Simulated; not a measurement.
# Cl4Bi2Ag2S2, PBEsol: a self-consistent calculation at fixed positions

Program: an electronic-structure code (development build), plane waves with its own PAW datasets. The cell is strained, with displaced atoms. It was generated, and needn't be a real material.

## Input

Lengths are in Å, energies in eV and positions fractional. Keys for the starting density, mixing and convergence are left out.

```yaml
crystal:
  lattice:
    - [3.969839, 0.055065, -0.040811]
    - [1.889848, -6.673786, 0.057062]
    - [0.090687, 0.099705, -8.725564]
  atoms:
    - { symbol: Cl, position: [0.34418, 0.316443, 0.43353] }
    - { symbol: Cl, position: [0.64596, 0.68517, 0.936919] }
    - { symbol: Cl, position: [0.667078, 0.688468, 0.557203] }
    - { symbol: Cl, position: [0.350559, 0.306705, 0.062934] }
    - { symbol: Bi, position: [0.273214, 0.417569, 0.747554] }
    - { symbol: Bi, position: [0.712221, 0.582026, 0.25191] }
    - { symbol: Ag, position: [0.001592, 0.000136, 0.494089] }
    - { symbol: Ag, position: [0.002472, 0.992892, 0.999235] }
    - { symbol: S, position: [0.931345, 0.162082, 0.754323] }
    - { symbol: S, position: [0.081582, 0.852828, 0.251458] }
kpoints:
  mp_grid: { grid: [5, 3, 2], shift: [0.0, 0.0, 0.5] }
magnetization:
  spin_polarized: false
scf:
  occupations: { method: fermi_dirac }
  lower_state_search: "off"
hamiltonian:
  pseudopotentials: { kind: paw }
  xc: pbesol
basis:
  ecutwfc: 420
```

## Result

- Free energy: -45547.4567 eV per cell, -4554.7457 eV per atom (its zero depends on the PAW datasets)
- Energy extrapolated to zero smearing: -45547.4563 eV per cell
- Valence electrons: 108
- k-points at the start of the run: 15
- Spin: not polarised

Electrons near each atom are the smooth valence density's integral over a sphere (radii in Å: Cl 1.28, Bi 1.40, Ag 1.40, S 1.32). The spheres may overlap, only waves up to 11 Å⁻¹ are summed, and the values aren't ionic charges.

| Atom | Electrons |
|---|---|
| Cl 1 | 6.16 |
| Cl 2 | 6.16 |
| Cl 3 | 6.17 |
| Cl 4 | 6.15 |
| Bi 5 | 12.62 |
| Bi 6 | 12.58 |
| Ag 7 | 18.06 |
| Ag 8 | 18.02 |
| S 9 | 5.39 |
| S 10 | 5.41 |

Long-wave Fourier components of the smooth valence density, as its integral over the cell times exp(-iG·r), in electrons:

| h k l | d, Å | Re | Im |
|---|---|---|---|
| 0 0 1 | 8.723 | -0.28 | -0.94 |
| 0 1 0 | 6.698 | 8.88 | 0.42 |
| 0 1 -1 | 5.371 | -10.7 | 1.15 |
| 0 1 1 | 5.255 | 11.6 | -0.48 |
| 0 0 2 | 4.361 | 16.0 | 1.94 |
| 1 0 0 | 3.834 | 21.6 | -0.70 |
| 1 1 0 | 3.776 | 19.2 | -0.49 |
| 0 1 -2 | 3.693 | 36.5 | 0.12 |
| 0 1 2 | 3.618 | 35.6 | 2.12 |
| 1 0 1 | 3.544 | 8.98 | 0.39 |
| 1 1 1 | 3.482 | -7.92 | -1.24 |
| 1 0 -1 | 3.477 | -9.77 | -0.91 |
| 1 1 -1 | 3.449 | 9.00 | 1.57 |
| 0 2 0 | 3.349 | 22.4 | 1.31 |

This state isn't known to be the ground state.
